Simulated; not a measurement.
# Se6Rb2Hf2Ag2, r2SCAN: a self-consistent calculation at fixed positions

Program: an electronic-structure code (development build), plane waves with its own PAW datasets. The cell is a known structure type with other elements put in, then strained and with its atoms displaced. It was generated, and needn't be a real material.

## Input

Lengths are in Å, energies in eV and positions fractional. Keys for the starting density, mixing and convergence are left out.

```yaml
crystal:
  lattice:
    - [8.686904, -0.034814, -0.034647]
    - [-0.016316, 3.941315, -0.030753]
    - [-3.882159, -0.058371, 9.775843]
  atoms:
    - { symbol: Se, position: [0.111319, 0.754833, 0.876724] }
    - { symbol: Se, position: [0.900594, 0.288265, 0.130238] }
    - { symbol: Rb, position: [0.737221, 0.275903, 0.712924] }
    - { symbol: Rb, position: [0.245581, 0.739845, 0.284275] }
    - { symbol: Se, position: [0.452309, 0.251361, 0.126572] }
    - { symbol: Se, position: [0.546558, 0.764894, 0.875396] }
    - { symbol: Hf, position: [0.683766, 0.742764, 0.147942] }
    - { symbol: Hf, position: [0.29269, 0.246439, 0.831781] }
    - { symbol: Se, position: [0.747386, 0.781287, 0.445981] }
    - { symbol: Se, position: [0.253027, 0.221865, 0.563702] }
    - { symbol: Ag, position: [0.07375, 0.724395, 0.594445] }
    - { symbol: Ag, position: [0.927963, 0.216306, 0.395033] }
kpoints:
  mp_grid: { grid: [3, 5, 2], shift: [0.0, 0.5, 0.5] }
magnetization:
  spin_polarized: false
scf:
  occupations: { method: fermi_dirac }
  lower_state_search: "off"
hamiltonian:
  pseudopotentials: { kind: paw }
  xc: r2scan
basis:
  ecutwfc: 500
```

## Result

- Free energy: -86113.0126 eV per cell, -7176.0844 eV per atom (its zero depends on the PAW datasets)
- Energy extrapolated to zero smearing: -86113.0111 eV per cell
- Valence electrons: 204
- k-points at the start of the run: 15
- Spin: not polarised

Electrons near each atom are the smooth valence density's integral over a sphere (radii in Å: Se 1.40, Rb 1.40, Hf 1.40, Ag 1.40). The spheres may overlap, only waves up to 11 Å⁻¹ are summed, and the values aren't ionic charges.

| Atom | Electrons |
|---|---|
| Se 1 | 15.11 |
| Se 2 | 15.08 |
| Rb 3 | 7.45 |
| Rb 4 | 7.45 |
| Se 5 | 15.13 |
| Se 6 | 15.16 |
| Hf 7 | 23.68 |
| Hf 8 | 23.71 |
| Se 9 | 15.08 |
| Se 10 | 15.14 |
| Ag 11 | 18.16 |
| Ag 12 | 18.14 |

Long-wave Fourier components of the smooth valence density, as its integral over the cell times exp(-iG·r), in electrons:

| h k l | d, Å | Re | Im |
|---|---|---|---|
| 0 0 1 | 9.759 | 8.37 | 0.96 |
| 1 0 0 | 8.060 | 9.73 | -2.33 |
| 1 0 -1 | 7.806 | -87.7 | 1.03 |
| 1 0 1 | 5.317 | 12.0 | 0.47 |
| 1 0 -2 | 5.101 | -5.29 | 1.07 |
| 0 0 2 | 4.880 | 0.63 | -2.95 |
| 2 0 -1 | 4.339 | -6.87 | 3.41 |
| 2 0 0 | 4.030 | -21.9 | -6.26 |
| 0 1 0 | 3.941 | 2.15 | 0.43 |
| 2 0 -2 | 3.903 | 15.0 | -1.11 |
| 0 1 -1 | 3.674 | -5.66 | 1.14 |
| 0 1 1 | 3.635 | -5.87 | 2.74 |
| 1 0 2 | 3.619 | 29.0 | 7.72 |
| 1 -1 0 | 3.559 | 27.4 | 1.52 |

This state isn't known to be the ground state.
